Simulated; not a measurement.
# Tb2Hg2, PBE +U: a self-consistent calculation at fixed positions

Program: an electronic-structure code (development build), plane waves with its own PAW datasets. The cell matches entry 1523866 of the Crystallography Open Database, at 0.982 times its volume per atom.

## Input

Lengths are in Å, energies in eV and positions fractional. Keys for the starting density, mixing and convergence are left out.

```yaml
crystal:
  lattice:
    - [3.66818062, 3.66818062, 0.0]
    - [3.66818062, -3.66818062, 0.0]
    - [0.0, 0.0, 3.66818062]
  atoms:
    - { symbol: Tb, position: [0.0, 0.5, 0.5], spin: 6.0 }
    - { symbol: Tb, position: [0.5, 0.0, 0.5], spin: 6.0 }
    - { symbol: Hg, position: [0.0, 0.0, 0.0], spin: 0.0 }
    - { symbol: Hg, position: [0.5, 0.5, 0.0], spin: 0.0 }
kpoints:
  mp_grid: { grid: [4, 4, 5], shift: [0.0, 0.0, 0.0] }
magnetization:
  spin_polarized: true
scf:
  occupations: { method: fermi_dirac }
hamiltonian:
  pseudopotentials: { kind: paw }
  xc: pbe
  hubbard:
    projectors: all-electron-ortho-atomic
    sites: [{ species: Tb, l: f, u_eff: 3.11 }]
basis:
  ecutwfc: 420
```

## Result

- Free energy: -47515.7314 eV per cell, -11878.9328 eV per atom (its zero depends on the PAW datasets)
- Energy extrapolated to zero smearing: -47515.6693 eV per cell
- Valence electrons: 78
- k-points at the start of the run: 18
- Spin: collinear
- Total spin moment of the cell: about 13.2 μB

Electrons near each atom are the smooth valence density's integral over a sphere (radii in Å: Tb 1.40, Hg 1.40). The spheres may overlap, only waves up to 11 Å⁻¹ are summed, and the values aren't ionic charges. The spin moments are the program's own, from other spheres that don't overlap.

| Atom | Electrons | Spin moment, μB |
|---|---|---|
| Tb 1 | 16.71 | 6.25 |
| Tb 2 | 16.71 | 6.25 |
| Hg 3 | 18.71 | 0.04 |
| Hg 4 | 18.71 | 0.04 |

Long-wave Fourier components of the smooth valence density, as its integral over the cell times exp(-iG·r), in electrons:

| h k l | d, Å | Re | Im |
|---|---|---|---|
| 0 0 1 | 3.668 | 2.61 | 0.00 |
| 1 1 0 | 3.668 | 2.60 | 0.00 |
| 1 -1 0 | 3.668 | 2.60 | 0.00 |
| 0 2 0 | 2.594 | 41.9 | 0.00 |
| 1 1 1 | 2.594 | 41.9 | 0.00 |
| 1 1 -1 | 2.594 | 41.9 | 0.00 |
| 1 -1 1 | 2.594 | 41.9 | 0.00 |
| 1 -1 -1 | 2.594 | 41.9 | 0.00 |
| 2 0 0 | 2.594 | 41.9 | 0.00 |
| 0 2 1 | 2.118 | 0.29 | 0.00 |
| 0 2 -1 | 2.118 | 0.29 | 0.00 |
| 2 0 1 | 2.118 | 0.29 | 0.00 |
| 2 0 -1 | 2.118 | 0.29 | 0.00 |
| 0 0 2 | 1.834 | 26.7 | 0.00 |

This state isn't known to be the ground state. An open f shell has many self-consistent states, and a run often ends in a higher one.
